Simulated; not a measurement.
# Br2CdGeTe4, PBE: a self-consistent calculation at fixed positions

Program: an electronic-structure code (development build), plane waves with its own PAW datasets. The cell is a known structure type with other elements put in, at an estimated volume. It was generated, and needn't be a real material.

## Input

Lengths are in Å, energies in eV and positions fractional. Keys for the starting density, mixing and convergence are left out.

```yaml
crystal:
  lattice:
    - [-4.20032, 4.20032, 3.546408]
    - [4.20032, -4.20032, 3.546408]
    - [4.20032, 4.20032, -3.546408]
  atoms:
    - { symbol: Br, position: [0.5, 0.0, 0.5] }
    - { symbol: Br, position: [0.0, 0.5, 0.5] }
    - { symbol: Cd, position: [0.5, 0.5, 0.0] }
    - { symbol: Ge, position: [0.0, 0.0, 0.0] }
    - { symbol: Te, position: [0.94972, 0.94972, 0.34988] }
    - { symbol: Te, position: [0.05028, 0.40016, 0.0] }
    - { symbol: Te, position: [0.59984, 0.59984, 0.65012] }
    - { symbol: Te, position: [0.40016, 0.05028, 0.0] }
kpoints:
  mp_grid: { grid: [4, 4, 3], shift: [0.5, 0.5, 0.5] }
magnetization:
  spin_polarized: false
scf:
  occupations: { method: fermi_dirac, width: 0.0487 }
  lower_state_search: "off"
hamiltonian:
  pseudopotentials: { kind: paw }
  xc: pbe
basis:
  ecutwfc: 420
```

## Result

- Free energy: -46034.9880 eV per cell, -5754.3735 eV per atom (its zero depends on the PAW datasets)
- Energy extrapolated to zero smearing: -46034.9557 eV per cell
- Valence electrons: 112
- k-points at the start of the run: 16
- Spin: not polarised

Electrons near each atom are the smooth valence density's integral over a sphere (radii in Å: Br 1.40, Cd 1.40, Ge 1.40, Te 1.40). The spheres may overlap, only waves up to 11 Å⁻¹ are summed, and the values aren't ionic charges.

| Atom | Electrons |
|---|---|
| Br 1 | 5.89 |
| Br 2 | 5.89 |
| Cd 3 | 18.72 |
| Ge 4 | 12.93 |
| Te 5 | 14.00 |
| Te 6 | 14.00 |
| Te 7 | 14.00 |
| Te 8 | 14.00 |

Long-wave Fourier components of the smooth valence density, as its integral over the cell times exp(-iG·r), in electrons:

| h k l | d, Å | Re | Im |
|---|---|---|---|
| 0 0 1 | 5.940 | 30.1 | 0.00 |
| 1 -1 0 | 5.940 | 30.1 | 0.00 |
| 0 1 0 | 5.420 | -1.56 | 0.00 |
| 0 1 -1 | 5.420 | -1.55 | 0.00 |
| 1 0 0 | 5.420 | -1.56 | 0.00 |
| 1 0 -1 | 5.420 | -1.55 | 0.00 |
| 1 -1 1 | 4.200 | 8.52 | 0.00 |
| 1 -1 -1 | 4.200 | 8.52 | 0.00 |
| 1 1 -1 | 3.546 | -7.87 | 0.00 |
| 0 1 1 | 3.320 | -5.82 | -29.0 |
| 0 1 -2 | 3.320 | -5.81 | -29.0 |
| 1 0 1 | 3.320 | -5.82 | -29.0 |
| 1 0 -2 | 3.320 | -5.81 | -29.0 |
| 1 -2 0 | 3.320 | -5.81 | -29.0 |

This state isn't known to be the ground state.
